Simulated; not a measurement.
# Ba2MoReI6, PBE +U: a self-consistent calculation at fixed positions

Program: an electronic-structure code (development build), plane waves with its own PAW datasets. The cell is a known structure type with other elements put in, at an estimated volume. It was generated, and needn't be a real material.

## Input

Lengths are in Å, energies in eV and positions fractional. Keys for the starting density, mixing and convergence are left out.

```yaml
crystal:
  lattice:
    - [0.0, 5.544265, 5.544265]
    - [5.544265, 0.0, 5.544265]
    - [5.544265, 5.544265, 0.0]
  atoms:
    - { symbol: Ba, position: [0.25, 0.25, 0.25] }
    - { symbol: Ba, position: [0.75, 0.75, 0.75] }
    - { symbol: Mo, position: [0.5, 0.5, 0.5] }
    - { symbol: Re, position: [0.0, 0.0, 0.0] }
    - { symbol: I, position: [0.75, 0.25, 0.25] }
    - { symbol: I, position: [0.25, 0.75, 0.25] }
    - { symbol: I, position: [0.25, 0.75, 0.75] }
    - { symbol: I, position: [0.75, 0.25, 0.75] }
    - { symbol: I, position: [0.25, 0.25, 0.75] }
    - { symbol: I, position: [0.75, 0.75, 0.25] }
kpoints:
  mp_grid: { grid: [3, 3, 3], shift: [0.0, 0.0, 0.0] }
magnetization:
  spin_polarized: false
scf:
  occupations: { method: methfessel_paxton, width: 0.0112 }
  lower_state_search: "off"
hamiltonian:
  pseudopotentials: { kind: paw }
  xc: pbe
  hubbard:
    projectors: all-electron-ortho-atomic
    sites:
      - { species: Mo, l: d, u_eff: 2.04 }
      - { species: Re, l: d, u_eff: 3.87 }
basis:
  ecutwfc: 420
```

## Result

- Free energy: -72797.7928 eV per cell, -7279.7793 eV per atom (its zero depends on the PAW datasets)
- Energy extrapolated to zero smearing: -72797.7922 eV per cell
- Valence electrons: 151
- k-points at the start of the run: 4
- Spin: not polarised

Electrons near each atom are the smooth valence density's integral over a sphere (radii in Å: Ba 1.40, Mo 1.40, Re 1.40, I 1.40). The spheres may overlap, only waves up to 11 Å⁻¹ are summed, and the values aren't ionic charges.

| Atom | Electrons |
|---|---|
| Ba 1 | 7.27 |
| Ba 2 | 7.27 |
| Mo 3 | 12.69 |
| Re 4 | 13.61 |
| I 5 | 15.18 |
| I 6 | 15.18 |
| I 7 | 15.18 |
| I 8 | 15.18 |
| I 9 | 15.18 |
| I 10 | 15.18 |

Eigenvalues of the Hubbard occupation matrices (for one spin):

- Mo 3 4d: 0.24 0.24 0.82 0.82 0.82
- Re 4 5d: 0.23 0.23 0.95 0.95 0.95

Long-wave Fourier components of the smooth valence density, as its integral over the cell times exp(-iG·r), in electrons:

| h k l | d, Å | Re | Im |
|---|---|---|---|
| 0 0 1 | 6.402 | 0.89 | 0.00 |
| 0 1 0 | 6.402 | 0.89 | 0.00 |
| 1 0 0 | 6.402 | 0.89 | 0.00 |
| 1 1 1 | 6.402 | 0.89 | 0.00 |
| 0 1 1 | 5.544 | 39.3 | 0.00 |
| 1 0 1 | 5.544 | 39.3 | 0.00 |
| 1 1 0 | 5.544 | 39.3 | 0.00 |
| 0 1 -1 | 3.920 | 5.46 | 0.00 |
| 1 0 -1 | 3.920 | 5.46 | 0.00 |
| 1 1 2 | 3.920 | 5.46 | 0.00 |
| 1 2 1 | 3.920 | 5.46 | 0.00 |
| 1 -1 0 | 3.920 | 5.46 | 0.00 |
| 2 1 1 | 3.920 | 5.46 | 0.00 |
| 0 1 2 | 3.343 | 0.60 | 0.00 |

A later search on this cell and these settings reached a lower state, so the state above isn't the ground state.
